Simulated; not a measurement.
# Ca2H2Cl2, a composed functional: a self-consistent calculation at fixed positions

Program: an electronic-structure code (development build), plane waves with its own PAW datasets. The cell is strained, with displaced atoms. It was generated, and needn't be a real material.

## Input

Lengths are in Å, energies in eV and positions fractional. Keys for the starting density, mixing and convergence are left out.

```yaml
crystal:
  lattice:
    - [3.849289, 0.011349, 0.000937]
    - [0.011349, 3.854771, 0.014852]
    - [0.00167, 0.02646, 6.953247]
  atoms:
    - { symbol: Ca, position: [0.057136, 0.465621, 0.149765] }
    - { symbol: Ca, position: [0.479086, 0.081847, 0.821025] }
    - { symbol: H, position: [0.016266, 0.947109, 0.027696] }
    - { symbol: H, position: [0.47246, 0.517386, 0.991361] }
    - { symbol: Cl, position: [0.954935, 0.459626, 0.682017] }
    - { symbol: Cl, position: [0.533631, 0.977087, 0.301102] }
kpoints:
  mp_grid: { grid: [3, 3, 2], shift: [0, 0, 0] }
magnetization:
  spin_polarized: false
scf:
  occupations: { method: fermi_dirac, width: 0.0457 }
hamiltonian:
  pseudopotentials: { kind: paw }
  xc:
    exchange: pbe
    correlation: pbe
    exx: { coeff: 0.416, omega: 0.156 }
basis:
  ecutwfc: 420
```

## Result

The hybrid ran on the mesh above. Its free energy and density were then corrected to a 5×5×3 mesh, by adding the change that a PBE run showed between the two meshes.

- Free energy: -5838.2130 eV per cell, -973.0355 eV per atom (its zero depends on the PAW datasets)
- Valence electrons: 36
- k-points at the start of the run: 10
- Spin: not polarised

Electrons near each atom are the smooth valence density's integral over a sphere (radii in Å: Ca 1.40, H 0.66, Cl 1.28). The spheres may overlap, only waves up to 11 Å⁻¹ are summed, and the values aren't ionic charges.

| Atom | Electrons |
|---|---|
| Ca 1 | 8.51 |
| Ca 2 | 8.47 |
| H 3 | 0.71 |
| H 4 | 0.73 |
| Cl 5 | 6.32 |
| Cl 6 | 6.29 |

Long-wave Fourier components of the smooth valence density, as its integral over the cell times exp(-iG·r), in electrons:

| h k l | d, Å | Re | Im |
|---|---|---|---|
| 0 0 1 | 6.953 | 6.30 | 0.40 |
| 0 1 0 | 3.855 | -0.63 | -4.87 |
| 1 0 0 | 3.849 | -0.44 | -1.19 |
| 0 0 2 | 3.477 | -10.2 | -1.91 |
| 0 1 1 | 3.382 | 2.32 | 0.41 |
| 1 0 1 | 3.368 | -0.87 | -5.46 |
| 1 0 -1 | 3.367 | 1.66 | 0.15 |
| 0 1 -1 | 3.360 | -4.16 | -3.31 |
| 1 1 0 | 2.732 | -14.0 | 1.51 |
| 1 -1 0 | 2.716 | -12.8 | 0.55 |
| 0 1 2 | 2.591 | -1.55 | 13.6 |
| 1 0 2 | 2.581 | 1.10 | -12.4 |
| 1 0 -2 | 2.579 | 2.91 | 11.8 |
| 0 1 -2 | 2.572 | -1.84 | -8.86 |

This state isn't known to be the ground state.
